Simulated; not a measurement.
# V2O6Ba2, PBE +U: a self-consistent calculation at fixed positions

Program: an electronic-structure code (development build), plane waves with its own PAW datasets. The cell is a known structure type with other elements put in, at an estimated volume. It was generated, and needn't be a real material.

## Input

Lengths are in Å, energies in eV and positions fractional. Keys for the starting density, mixing and convergence are left out.

```yaml
crystal:
  lattice:
    - [0.0, 3.88086347, 3.88086347]
    - [3.88086347, 0.0, 3.88086347]
    - [3.88086347, 3.88086347, 0.0]
  atoms:
    - { symbol: V, position: [0.0, 0.0, 0.0], spin: 2.0 }
    - { symbol: V, position: [0.5, 0.5, 0.5], spin: 2.0 }
    - { symbol: O, position: [0.75, 0.25, 0.25] }
    - { symbol: O, position: [0.25, 0.75, 0.75] }
    - { symbol: O, position: [0.25, 0.75, 0.25] }
    - { symbol: O, position: [0.75, 0.25, 0.75] }
    - { symbol: O, position: [0.25, 0.25, 0.75] }
    - { symbol: O, position: [0.75, 0.75, 0.25] }
    - { symbol: Ba, position: [0.25, 0.25, 0.25] }
    - { symbol: Ba, position: [0.75, 0.75, 0.75] }
kpoints:
  mp_grid: { grid: [4, 4, 4], shift: [0.0, 0.0, 0.0] }
magnetization:
  spin_polarized: true
scf:
  occupations: { method: fermi_dirac, width: 0.0206 }
hamiltonian:
  pseudopotentials: { kind: paw }
  xc: pbe
  hubbard:
    sites: [{ species: V, l: d, u_eff: 3.91 }]
    projectors: all-electron-ortho-atomic
basis:
  ecutwfc: 420
```

## Result

- Free energy: -21132.5915 eV per cell, -2113.2592 eV per atom (its zero depends on the PAW datasets)
- Energy extrapolated to zero smearing: -21132.5911 eV per cell
- Valence electrons: 82
- k-points at the start of the run: 36 (the crystal's symmetry wasn't imposed)
- Spin: collinear
- Total spin moment of the cell: about 2.0 μB

Electrons near each atom are the smooth valence density's integral over a sphere (radii in Å: V 1.40, O 0.95, Ba 1.40). The spheres may overlap, only waves up to 11 Å⁻¹ are summed, and the values aren't ionic charges. The spin moments are the program's own, from other spheres that don't overlap.

| Atom | Electrons | Spin moment, μB |
|---|---|---|
| V 1 | 13.25 | 0.86 |
| V 2 | 13.25 | 0.86 |
| O 3 | 5.76 | -0.03 |
| O 4 | 5.76 | -0.03 |
| O 5 | 5.76 | -0.03 |
| O 6 | 5.76 | -0.03 |
| O 7 | 5.75 | -0.04 |
| O 8 | 5.75 | -0.04 |
| Ba 9 | 7.53 | 0.00 |
| Ba 10 | 7.53 | 0.00 |

Long-wave Fourier components of the smooth valence density, as its integral over the cell times exp(-iG·r), in electrons:

| h k l | d, Å | Re | Im |
|---|---|---|---|
| 0 1 1 | 3.881 | 18.9 | 0.00 |
| 1 0 1 | 3.881 | 18.9 | 0.00 |
| 1 1 0 | 3.881 | 19.0 | 0.00 |
| 0 1 -1 | 2.744 | 12.5 | 0.00 |
| 1 0 -1 | 2.744 | 12.5 | 0.00 |
| 1 1 2 | 2.744 | 12.4 | 0.00 |
| 1 2 1 | 2.744 | 12.5 | 0.00 |
| 1 -1 0 | 2.744 | 12.5 | 0.00 |
| 2 1 1 | 2.744 | 12.5 | 0.00 |
| 0 2 1 | 2.340 | -0.05 | 0.00 |
| 1 0 2 | 2.340 | 0.02 | 0.00 |
| 1 1 -1 | 2.340 | 0.07 | 0.00 |
| 1 2 0 | 2.340 | 0.09 | 0.00 |
| 1 2 2 | 2.340 | 0.02 | 0.00 |

This state isn't known to be the ground state.
